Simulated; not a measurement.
# In2Li4Au2, r2SCAN: a self-consistent calculation at fixed positions

Program: an electronic-structure code (development build), plane waves with its own PAW datasets. The cell is strained, with displaced atoms. It was generated, and needn't be a real material.

## Input

Lengths are in Å, energies in eV and positions fractional. Keys for the starting density, mixing and convergence are left out.

```yaml
crystal:
  lattice:
    - [-3.23263, 0.016412, 3.217441]
    - [3.119664, -0.010834, 3.104476]
    - [-0.027246, 6.202613, 0.005578]
  atoms:
    - { symbol: In, position: [0.994158, 0.014059, 0.988401] }
    - { symbol: In, position: [0.504026, 0.485013, 0.494717] }
    - { symbol: Li, position: [0.017696, 0.465301, 0.248352] }
    - { symbol: Li, position: [0.501727, 0.997608, 0.739958] }
    - { symbol: Au, position: [0.998166, 0.498893, 0.748241] }
    - { symbol: Au, position: [0.515267, 0.999062, 0.252982] }
    - { symbol: Li, position: [0.972788, 0.02617, 0.52052] }
    - { symbol: Li, position: [0.494806, 0.500435, 0.987805] }
kpoints:
  mp_grid: { grid: [4, 4, 3], shift: [0.0, 0.0, 0.5] }
magnetization:
  spin_polarized: false
scf:
  occupations: { method: fermi_dirac }
  lower_state_search: "off"
hamiltonian:
  pseudopotentials: { kind: paw }
  xc: r2scan
basis:
  ecutwfc: 500
```

## Result

- Free energy: -38374.8627 eV per cell, -4796.8578 eV per atom (its zero depends on the PAW datasets)
- Energy extrapolated to zero smearing: -38374.8221 eV per cell
- Valence electrons: 76
- k-points at the start of the run: 26
- Spin: not polarised

Electrons near each atom are the smooth valence density's integral over a sphere (radii in Å: In 1.40, Li 1.40, Au 1.40). The spheres may overlap, only waves up to 11 Å⁻¹ are summed, and the values aren't ionic charges.

| Atom | Electrons |
|---|---|
| In 1 | 11.69 |
| In 2 | 11.70 |
| Li 3 | 2.83 |
| Li 4 | 2.87 |
| Au 5 | 18.05 |
| Au 6 | 18.01 |
| Li 7 | 2.96 |
| Li 8 | 2.87 |

Long-wave Fourier components of the smooth valence density, as its integral over the cell times exp(-iG·r), in electrons:

| h k l | d, Å | Re | Im |
|---|---|---|---|
| 0 0 1 | 6.202 | -0.65 | 0.97 |
| 1 0 0 | 4.561 | 0.02 | 2.36 |
| 0 1 0 | 4.401 | 0.04 | -2.65 |
| 1 0 1 | 3.687 | 14.7 | 23.9 |
| 1 0 -1 | 3.662 | 12.9 | -24.5 |
| 0 1 -1 | 3.598 | 13.2 | 22.3 |
| 0 1 1 | 3.581 | 12.7 | -21.5 |
| 1 -1 0 | 3.175 | -8.74 | 2.63 |
| 1 1 0 | 3.159 | -8.61 | 0.87 |
| 0 0 2 | 3.101 | -8.66 | 1.35 |
| 1 -1 1 | 2.836 | 2.06 | 1.69 |
| 1 1 1 | 2.817 | 1.49 | -0.25 |
| 1 -1 -1 | 2.816 | -1.01 | 0.71 |
| 1 1 -1 | 2.813 | -0.65 | -1.45 |

This state isn't known to be the ground state.
